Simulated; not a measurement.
# CrO2Cu, PBE +U: a self-consistent calculation at fixed positions

Program: an electronic-structure code (development build), plane waves with its own PAW datasets. The cell is a known structure type with other elements put in, then strained and with its atoms displaced. It was generated, and needn't be a real material.

## Input

Lengths are in Å, energies in eV and positions fractional. Keys for the starting density, mixing and convergence are left out.

```yaml
crystal:
  lattice:
    - [2.834133, 0.09722, 0.060513]
    - [-1.332871, 2.517755, -0.018541]
    - [0.068949, -1.682945, 5.931619]
  atoms:
    - { symbol: Cr, position: [0.504994, 0.998638, 0.5076] }
    - { symbol: O, position: [0.123381, 0.237159, 0.335581] }
    - { symbol: O, position: [0.880059, 0.770719, 0.665559] }
    - { symbol: Cu, position: [0.996234, 0.994743, 0.002308] }
kpoints:
  mp_grid: { grid: [7, 7, 3], shift: [0.0, 0.5, 0.0] }
magnetization:
  spin_polarized: true
scf:
  occupations: { method: fermi_dirac }
hamiltonian:
  pseudopotentials: { kind: paw }
  xc: pbe
  hubbard:
    projectors: all-electron-ortho-atomic
    sites: [{ species: Cu, l: d, u_eff: 6.93 }]
basis:
  ecutwfc: 420
```

## Result

- Free energy: -11137.3623 eV per cell, -2784.3406 eV per atom (its zero depends on the PAW datasets)
- Energy extrapolated to zero smearing: -11137.3559 eV per cell
- Valence electrons: 45
- k-points at the start of the run: 74
- Spin: collinear
- Total spin moment of the cell: about 3.0 μB

Electrons near each atom are the smooth valence density's integral over a sphere (radii in Å: Cr 1.40, O 0.95, Cu 1.40). The spheres may overlap, only waves up to 11 Å⁻¹ are summed, and the values aren't ionic charges. The spin moments are the program's own, from other spheres that don't overlap.

| Atom | Electrons | Spin moment, μB |
|---|---|---|
| Cr 1 | 14.57 | 2.22 |
| O 2 | 5.75 | 0.02 |
| O 3 | 5.79 | 0.02 |
| Cu 4 | 18.48 | 0.02 |

Eigenvalues of the Hubbard occupation matrices (spin up; spin down):

- Cu 4 3d: 0.93 0.99 1.00 1.00 1.00; 0.93 0.99 0.99 1.00 1.00

Long-wave Fourier components of the smooth valence density, as its integral over the cell times exp(-iG·r), in electrons:

| h k l | d, Å | Re | Im |
|---|---|---|---|
| 0 0 1 | 5.935 | -0.45 | 0.34 |
| 0 0 2 | 2.968 | 19.5 | -1.27 |
| 1 0 0 | 2.538 | 10.8 | 0.52 |
| 0 1 -1 | 2.533 | 11.4 | 0.03 |
| 0 1 0 | 2.467 | 22.1 | 0.49 |
| 1 0 -1 | 2.424 | 22.8 | 0.61 |
| 1 -1 0 | 2.377 | 10.7 | 0.27 |
| 1 -1 1 | 2.344 | 21.7 | -0.96 |
| 1 0 1 | 2.252 | 13.2 | -0.38 |
| 0 1 -2 | 2.214 | 13.3 | 1.64 |
| 1 -1 -1 | 2.090 | 12.8 | 0.00 |
| 0 1 1 | 2.087 | -0.91 | 0.66 |
| 1 0 -2 | 2.033 | -1.04 | 0.20 |
| 1 -1 2 | 2.026 | -0.81 | 0.42 |

This state isn't known to be the ground state.
